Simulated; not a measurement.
# Mo6Pt, BLYP: a self-consistent calculation at fixed positions

Program: an electronic-structure code (development build), plane waves with its own PAW datasets. The cell is a crystal's, with a point defect. It was generated, and needn't be a real material.

## Input

Lengths are in Å, energies in eV and positions fractional. Keys for the starting density, mixing and convergence are left out.

```yaml
crystal:
  lattice:
    - [4.899138, -0.054907, 0.079025]
    - [-0.054907, 5.081562, -0.032488]
    - [0.079025, -0.032488, 4.833956]
  atoms:
    - { symbol: Mo, position: [0.23632, 0.01467, 0.525235] }
    - { symbol: Mo, position: [0.487807, 0.750333, 0.99614] }
    - { symbol: Mo, position: [0.717498, 0.026241, 0.47956] }
    - { symbol: Mo, position: [0.511649, 0.296022, 0.999531] }
    - { symbol: Mo, position: [0.005905, 0.51649, 0.746049] }
    - { symbol: Mo, position: [0.966364, 0.468634, 0.24874] }
    - { symbol: Pt, position: [0.010727, 0.033198, 0.974264] }
kpoints:
  mp_grid: { grid: [4, 4, 4], shift: [0.0, 0.5, 0.0] }
magnetization:
  spin_polarized: false
scf:
  occupations: { method: fermi_dirac }
  lower_state_search: "off"
hamiltonian:
  pseudopotentials: { kind: paw }
  xc: blyp
basis:
  ecutwfc: 420
```

## Result

- Free energy: -42360.5982 eV per cell, -6051.5140 eV per atom (its zero depends on the PAW datasets)
- Energy extrapolated to zero smearing: -42360.4667 eV per cell
- Valence electrons: 102
- k-points at the start of the run: 32
- Spin: not polarised

Electrons near each atom are the smooth valence density's integral over a sphere (radii in Å: Mo 1.40, Pt 1.40). The spheres may overlap, only waves up to 11 Å⁻¹ are summed, and the values aren't ionic charges.

| Atom | Electrons |
|---|---|
| Mo 1 | 13.01 |
| Mo 2 | 12.84 |
| Mo 3 | 12.90 |
| Mo 4 | 12.94 |
| Mo 5 | 12.92 |
| Mo 6 | 12.97 |
| Pt 7 | 17.45 |

Long-wave Fourier components of the smooth valence density, as its integral over the cell times exp(-iG·r), in electrons:

| h k l | d, Å | Re | Im |
|---|---|---|---|
| 0 1 0 | 5.080 | 11.4 | -6.54 |
| 1 0 0 | 4.896 | 13.1 | 0.70 |
| 0 0 1 | 4.832 | 14.4 | 2.97 |
| 1 -1 0 | 3.564 | -6.17 | 0.74 |
| 0 1 -1 | 3.523 | -5.53 | -2.01 |
| 1 0 1 | 3.496 | 0.17 | 1.59 |
| 1 1 0 | 3.488 | -1.66 | -6.23 |
| 0 1 1 | 3.479 | -10.5 | 2.16 |
| 1 0 -1 | 3.385 | -9.31 | -2.92 |
| 1 -1 1 | 2.914 | 14.9 | 4.23 |
| 1 1 1 | 2.848 | 12.2 | -2.20 |
| 1 -1 -1 | 2.825 | 10.4 | -0.30 |
| 1 1 -1 | 2.809 | 14.4 | -4.37 |
| 0 2 0 | 2.540 | 21.1 | -2.26 |

This state isn't known to be the ground state.
